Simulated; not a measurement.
# Au8Cd4K2, r2SCAN: a self-consistent calculation at fixed positions

Program: an electronic-structure code (development build), plane waves with its own PAW datasets. The cell is disordered. It was generated, and needn't be a real material.

## Input

Lengths are in Å, energies in eV and positions fractional. Keys for the starting density, mixing and convergence are left out.

```yaml
crystal:
  lattice:
    - [6.347948, -0.145931, 0.67107]
    - [0.085373, 6.924025, 0.277277]
    - [-1.139188, -0.221036, 7.430571]
  atoms:
    - { symbol: Au, position: [0.998633, 0.652349, 0.568924] }
    - { symbol: Au, position: [0.295033, 0.730932, 0.831402] }
    - { symbol: Au, position: [0.54526, 0.887622, 0.30067] }
    - { symbol: Au, position: [0.081638, 0.444492, 0.990311] }
    - { symbol: Au, position: [0.895303, 0.032062, 0.577747] }
    - { symbol: Au, position: [0.973568, 0.796774, 0.227769] }
    - { symbol: Au, position: [0.149813, 0.059223, 0.966927] }
    - { symbol: Au, position: [0.369775, 0.364285, 0.74276] }
    - { symbol: Cd, position: [0.687928, 0.377571, 0.502381] }
    - { symbol: Cd, position: [0.327052, 0.015857, 0.577954] }
    - { symbol: Cd, position: [0.269193, 0.434458, 0.374426] }
    - { symbol: Cd, position: [0.933573, 0.196711, 0.24837] }
    - { symbol: K, position: [0.647474, 0.035253, 0.92193] }
    - { symbol: K, position: [0.615435, 0.51199, 0.087816] }
kpoints:
  mp_grid: { grid: [3, 3, 3], shift: [0.5, 0.5, 0.0] }
magnetization:
  spin_polarized: false
scf:
  occupations: { method: fermi_dirac, width: 0.138 }
  lower_state_search: "off"
hamiltonian:
  pseudopotentials: { kind: paw }
  xc: r2scan
basis:
  ecutwfc: 500
```

## Result

- Free energy: -141464.8231 eV per cell, -10104.6302 eV per atom (its zero depends on the PAW datasets)
- Energy extrapolated to zero smearing: -141464.6858 eV per cell
- Valence electrons: 250
- k-points at the start of the run: 14
- Spin: not polarised

Electrons near each atom are the smooth valence density's integral over a sphere (radii in Å: Au 1.40, Cd 1.40, K 1.40). The spheres may overlap, only waves up to 11 Å⁻¹ are summed, and the values aren't ionic charges.

| Atom | Electrons |
|---|---|
| Au 1 | 17.86 |
| Au 2 | 17.94 |
| Au 3 | 17.77 |
| Au 4 | 17.86 |
| Au 5 | 17.86 |
| Au 6 | 17.78 |
| Au 7 | 17.83 |
| Au 8 | 17.92 |
| Cd 9 | 18.77 |
| Cd 10 | 18.77 |
| Cd 11 | 18.73 |
| Cd 12 | 18.85 |
| K 13 | 7.93 |
| K 14 | 7.93 |

Long-wave Fourier components of the smooth valence density, as its integral over the cell times exp(-iG·r), in electrons:

| h k l | d, Å | Re | Im |
|---|---|---|---|
| 0 0 1 | 7.512 | -26.1 | -4.13 |
| 0 1 0 | 6.930 | 5.71 | -9.95 |
| 1 0 0 | 6.378 | 28.0 | -31.3 |
| 0 1 1 | 5.114 | 0.74 | 1.88 |
| 0 1 -1 | 5.073 | -2.67 | 6.64 |
| 1 0 -1 | 4.976 | -21.9 | -1.01 |
| 1 0 1 | 4.755 | 40.7 | -35.6 |
| 1 -1 0 | 4.707 | -1.27 | 7.36 |
| 1 1 0 | 4.679 | 9.72 | 13.2 |
| 1 -1 -1 | 4.061 | -20.3 | 25.3 |
| 1 1 -1 | 4.023 | 3.35 | -26.4 |
| 1 1 1 | 3.922 | -13.2 | -7.75 |
| 1 -1 1 | 3.920 | 26.7 | 14.8 |
| 0 0 2 | 3.756 | 12.0 | 1.62 |

This state isn't known to be the ground state.
